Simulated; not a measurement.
# S2CuScAu2P2, r2SCAN: a self-consistent calculation at fixed positions

Program: an electronic-structure code (development build), plane waves with its own PAW datasets. The cell is a stack of two films. It was generated, and needn't be a real material.

## Input

Lengths are in Å, energies in eV and positions fractional. Keys for the starting density, mixing and convergence are left out.

```yaml
crystal:
  lattice:
    - [3.83318, 0.05328, 0.047533]
    - [1.870447, -3.378478, -0.056876]
    - [0.160612, 0.314637, 12.904805]
  atoms:
    - { symbol: S, position: [0.149078, 0.254267, 0.115229] }
    - { symbol: S, position: [0.533209, 0.596398, 0.331047] }
    - { symbol: Cu, position: [0.160053, 0.230978, 0.399903] }
    - { symbol: Sc, position: [0.785062, 0.940928, 0.211713] }
    - { symbol: Au, position: [0.376906, 0.959701, 0.577989] }
    - { symbol: Au, position: [0.612452, 0.355338, 0.807997] }
    - { symbol: P, position: [0.127371, 0.680362, 0.677515] }
    - { symbol: P, position: [0.388971, 0.958083, 0.952329] }
kpoints:
  mp_grid: { grid: [5, 5, 2], shift: [0.5, 0.5, 0.5] }
magnetization:
  spin_polarized: true
  magnetic_field: 26.51
scf:
  occupations: { method: fermi_dirac }
hamiltonian:
  pseudopotentials: { kind: paw }
  xc: r2scan
basis:
  ecutwfc: 500
```

## Result

- Free energy: -38430.2712 eV per cell, -4803.7839 eV per atom (its zero depends on the PAW datasets)
- Energy extrapolated to zero smearing: -38430.2195 eV per cell
- Valence electrons: 90
- k-points at the start of the run: 25
- Spin: collinear
- Total spin moment of the cell: about 0.3 μB

Electrons near each atom are the smooth valence density's integral over a sphere (radii in Å: S 1.32, Cu 1.40, Sc 1.40, Au 1.40, P 1.39). The spheres may overlap, only waves up to 11 Å⁻¹ are summed, and the values aren't ionic charges. The spin moments are the program's own, from other spheres that don't overlap.

| Atom | Electrons | Spin moment, μB |
|---|---|---|
| S 1 | 5.46 | 0.01 |
| S 2 | 5.49 | 0.00 |
| Cu 3 | 18.48 | 0.00 |
| Sc 4 | 9.53 | 0.01 |
| Au 5 | 17.97 | 0.00 |
| Au 6 | 17.73 | 0.01 |
| P 7 | 4.62 | -0.01 |
| P 8 | 4.07 | 0.17 |

Long-wave Fourier components of the smooth valence density, as its integral over the cell times exp(-iG·r), in electrons:

| h k l | d, Å | Re | Im |
|---|---|---|---|
| 0 0 1 | 12.891 | -18.3 | 1.57 |
| 0 0 2 | 6.446 | -7.19 | 8.16 |
| 0 0 3 | 4.297 | -8.33 | -3.08 |
| 0 1 0 | 3.401 | 11.2 | -18.5 |
| 1 0 0 | 3.377 | -10.6 | -11.6 |
| 0 1 -1 | 3.328 | -9.20 | 9.60 |
| 1 0 1 | 3.303 | -4.98 | 2.82 |
| 1 1 0 | 3.301 | -7.71 | -15.0 |
| 0 1 1 | 3.251 | -11.1 | -3.53 |
| 1 0 -1 | 3.231 | 3.00 | 36.7 |
| 0 0 4 | 3.223 | -15.6 | -9.10 |
| 1 1 -1 | 3.200 | 15.7 | 0.79 |
| 1 1 1 | 3.196 | 14.1 | 33.2 |
| 0 1 -2 | 3.069 | -10.5 | 16.3 |

This state isn't known to be the ground state.
